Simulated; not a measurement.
# Mg2B8Ag6, a composed functional: a self-consistent calculation at fixed positions

Program: an electronic-structure code (development build), plane waves with its own PAW datasets. The cell is a known structure type with other elements put in, then strained and with its atoms displaced. It was generated, and needn't be a real material.

## Input

Lengths are in Å, energies in eV and positions fractional. Keys for the starting density, mixing and convergence are left out.

```yaml
crystal:
  lattice:
    - [3.046832, 0.040482, -0.040093]
    - [1.441009, -6.270605, -0.001789]
    - [0.134313, 0.030047, -10.241422]
  atoms:
    - { symbol: Mg, position: [0.557396, 0.996084, 0.998229] }
    - { symbol: Mg, position: [0.479571, 0.001019, 0.502476] }
    - { symbol: B, position: [0.164075, 0.668679, 0.894499] }
    - { symbol: B, position: [0.820293, 0.296994, 0.39502] }
    - { symbol: B, position: [0.84318, 0.315567, 0.099923] }
    - { symbol: B, position: [0.116824, 0.680926, 0.614488] }
    - { symbol: B, position: [0.342142, 0.241542, 0.762149] }
    - { symbol: B, position: [0.657982, 0.75892, 0.249252] }
    - { symbol: Ag, position: [0.07446, 0.000392, 0.743803] }
    - { symbol: Ag, position: [0.953679, 0.04302, 0.247965] }
    - { symbol: B, position: [0.673857, 0.704831, 0.756621] }
    - { symbol: B, position: [0.333813, 0.323101, 0.25334] }
    - { symbol: Ag, position: [0.167498, 0.599901, 0.370493] }
    - { symbol: Ag, position: [0.775027, 0.41422, 0.889966] }
    - { symbol: Ag, position: [0.767946, 0.40129, 0.611873] }
    - { symbol: Ag, position: [0.197443, 0.600595, 0.109096] }
kpoints:
  mp_grid: { grid: [6, 3, 2], shift: [0.0, 0.5, 0.5] }
magnetization:
  spin_polarized: false
scf:
  occupations: { method: fermi_dirac }
  lower_state_search: "off"
hamiltonian:
  pseudopotentials: { kind: paw }
  xc: { exchange: { rpw86: 0.35, rpbe: 0.65 }, correlation: lyp }
basis:
  ecutwfc: 420
```

## Result

- Free energy: -50753.4997 eV per cell, -3172.0937 eV per atom (its zero depends on the PAW datasets)
- Energy extrapolated to zero smearing: -50753.4332 eV per cell
- Valence electrons: 158
- k-points at the start of the run: 18
- Spin: not polarised

Electrons near each atom are the smooth valence density's integral over a sphere (radii in Å: Mg 1.40, B 1.15, Ag 1.40). The spheres may overlap, only waves up to 11 Å⁻¹ are summed, and the values aren't ionic charges.

| Atom | Electrons |
|---|---|
| Mg 1 | 8.87 |
| Mg 2 | 8.89 |
| B 3 | 2.75 |
| B 4 | 2.69 |
| B 5 | 2.66 |
| B 6 | 2.62 |
| B 7 | 2.95 |
| B 8 | 2.80 |
| Ag 9 | 18.57 |
| Ag 10 | 18.50 |
| B 11 | 2.78 |
| B 12 | 2.85 |
| Ag 13 | 18.50 |
| Ag 14 | 18.58 |
| Ag 15 | 18.37 |
| Ag 16 | 18.50 |

Long-wave Fourier components of the smooth valence density, as its integral over the cell times exp(-iG·r), in electrons:

| h k l | d, Å | Re | Im |
|---|---|---|---|
| 0 0 1 | 10.239 | 1.68 | -0.95 |
| 0 1 0 | 6.289 | -10.3 | -3.09 |
| 0 1 -1 | 5.372 | -18.0 | 0.71 |
| 0 1 1 | 5.346 | 12.8 | 3.15 |
| 0 0 2 | 5.119 | -14.3 | -0.94 |
| 0 1 -2 | 3.981 | -18.0 | 4.46 |
| 0 1 2 | 3.960 | -19.6 | -0.40 |
| 0 0 3 | 3.413 | 5.48 | 3.37 |
| 0 2 0 | 3.145 | 47.7 | -7.65 |
| 0 2 -1 | 3.010 | 34.4 | -4.30 |
| 0 1 -3 | 3.006 | -24.0 | 5.00 |
| 0 2 1 | 3.002 | -31.5 | 1.77 |
| 0 1 3 | 2.993 | 19.6 | -0.94 |
| 1 0 0 | 2.978 | 23.6 | 1.98 |

This state isn't known to be the ground state.
